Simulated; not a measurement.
# Cr6Se2, HSE06: a self-consistent calculation at fixed positions

Program: an electronic-structure code (development build), plane waves with its own PAW datasets. The cell is a known structure type with other elements put in, at an estimated volume. It was generated, and needn't be a real material.

## Input

Lengths are in Å, energies in eV and positions fractional. Keys for the starting density, mixing and convergence are left out.

```yaml
crystal:
  lattice:
    - [4.875883, 0.0, 0.0]
    - [0.0, 4.875883, 0.0]
    - [0.0, 0.0, 4.875883]
  atoms:
    - { symbol: Cr, position: [0.25, 0.0, 0.5] }
    - { symbol: Cr, position: [0.5, 0.75, 0.0] }
    - { symbol: Cr, position: [0.75, 0.0, 0.5] }
    - { symbol: Cr, position: [0.5, 0.25, 0.0] }
    - { symbol: Cr, position: [0.0, 0.5, 0.75] }
    - { symbol: Cr, position: [0.0, 0.5, 0.25] }
    - { symbol: Se, position: [0.0, 0.0, 0.0] }
    - { symbol: Se, position: [0.5, 0.5, 0.5] }
kpoints:
  mp_grid: { grid: [2, 2, 2], shift: [0, 0, 0] }
magnetization:
  spin_polarized: false
scf:
  occupations: { method: fermi_dirac }
hamiltonian:
  pseudopotentials: { kind: paw }
  xc: hse06
basis:
  ecutwfc: 420
```

## Result

The hybrid ran on the mesh above. Its free energy and density were then corrected to a 4×4×4 mesh, by adding the change that a PBE run showed between the two meshes.

- Free energy: -31190.1545 eV per cell, -3898.7693 eV per atom (its zero depends on the PAW datasets)
- Valence electrons: 116
- k-points at the start of the run: 4
- Spin: not polarised

Electrons near each atom are the smooth valence density's integral over a sphere (radii in Å: Cr 1.40, Se 1.40). The spheres may overlap, only waves up to 11 Å⁻¹ are summed, and the values aren't ionic charges.

| Atom | Electrons |
|---|---|
| Cr 1 | 13.42 |
| Cr 2 | 13.42 |
| Cr 3 | 13.42 |
| Cr 4 | 13.42 |
| Cr 5 | 13.42 |
| Cr 6 | 13.42 |
| Se 7 | 15.19 |
| Se 8 | 15.19 |

Long-wave Fourier components of the smooth valence density, as its integral over the cell times exp(-iG·r), in electrons:

| h k l | d, Å | Re | Im |
|---|---|---|---|
| 0 1 1 | 3.448 | 2.93 | 0.00 |
| 0 1 -1 | 3.448 | 2.93 | 0.00 |
| 1 0 1 | 3.448 | 2.93 | 0.00 |
| 1 0 -1 | 3.448 | 2.93 | 0.00 |
| 1 1 0 | 3.448 | 2.93 | 0.00 |
| 1 -1 0 | 3.448 | 2.93 | 0.00 |
| 0 0 2 | 2.438 | 34.8 | 0.00 |
| 0 2 0 | 2.438 | 34.8 | 0.00 |
| 2 0 0 | 2.438 | 34.8 | 0.00 |
| 0 1 2 | 2.181 | 28.5 | 0.00 |
| 0 1 -2 | 2.181 | 28.5 | 0.00 |
| 0 2 1 | 2.181 | -28.5 | 0.00 |
| 0 2 -1 | 2.181 | -28.5 | 0.00 |
| 1 0 2 | 2.181 | -28.5 | 0.00 |

This state isn't known to be the ground state.
